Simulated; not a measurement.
# Mn2P2Zn, a composed functional: a self-consistent calculation at fixed positions

Program: an electronic-structure code (development build), plane waves with its own PAW datasets. The cell is a known structure type with other elements put in, at an estimated volume. It was generated, and needn't be a real material.

## Input

Lengths are in Å, energies in eV and positions fractional. Keys for the starting density, mixing and convergence are left out.

```yaml
crystal:
  lattice:
    - [3.962501, 0.0, 0.0]
    - [-1.98125, 3.431628, 0.0]
    - [0.0, 0.0, 6.353149]
  atoms:
    - { symbol: Mn, position: [0.3333, 0.6667, 0.36944] }
    - { symbol: Mn, position: [0.6667, 0.3333, 0.63056] }
    - { symbol: P, position: [0.3333, 0.6667, 0.76793] }
    - { symbol: P, position: [0.6667, 0.3333, 0.23207] }
    - { symbol: Zn, position: [0.0, 0.0, 0.0] }
kpoints:
  mp_grid: { grid: [5, 5, 3], shift: [0.0, 0.0, 0.5] }
magnetization:
  spin_polarized: false
scf:
  occupations: { method: fermi_dirac }
  lower_state_search: "off"
hamiltonian:
  pseudopotentials: { kind: paw }
  xc: { exchange: slater, correlation: none }
basis:
  ecutwfc: 420
```

## Result

- Free energy: -12127.9939 eV per cell, -2425.5988 eV per atom (its zero depends on the PAW datasets)
- Energy extrapolated to zero smearing: -12127.8637 eV per cell
- Valence electrons: 52
- k-points at the start of the run: 24
- Spin: not polarised

Electrons near each atom are the smooth valence density's integral over a sphere (radii in Å: Mn 1.40, P 1.39, Zn 1.40). The spheres may overlap, only waves up to 11 Å⁻¹ are summed, and the values aren't ionic charges.

| Atom | Electrons |
|---|---|
| Mn 1 | 14.39 |
| Mn 2 | 14.39 |
| P 3 | 4.51 |
| P 4 | 4.51 |
| Zn 5 | 11.02 |

Long-wave Fourier components of the smooth valence density, as its integral over the cell times exp(-iG·r), in electrons:

| h k l | d, Å | Re | Im |
|---|---|---|---|
| 0 0 1 | 6.353 | -6.89 | 0.00 |
| 1 0 0 | 3.432 | -4.43 | 0.00 |
| 0 1 0 | 3.432 | -4.43 | 0.00 |
| 1 -1 0 | 3.432 | -4.44 | 0.00 |
| 0 0 2 | 3.177 | 3.39 | 0.00 |
| 0 1 1 | 3.019 | 25.4 | 0.00 |
| 0 1 -1 | 3.019 | 5.14 | 0.00 |
| 1 0 1 | 3.019 | 5.14 | 0.00 |
| 1 0 -1 | 3.019 | 25.4 | 0.00 |
| 1 -1 1 | 3.019 | 25.4 | 0.00 |
| 1 -1 -1 | 3.019 | 5.15 | 0.00 |
| 0 1 2 | 2.331 | -6.57 | 0.00 |
| 0 1 -2 | 2.331 | 23.6 | 0.00 |
| 1 0 2 | 2.331 | 23.6 | 0.00 |

This state isn't known to be the ground state.
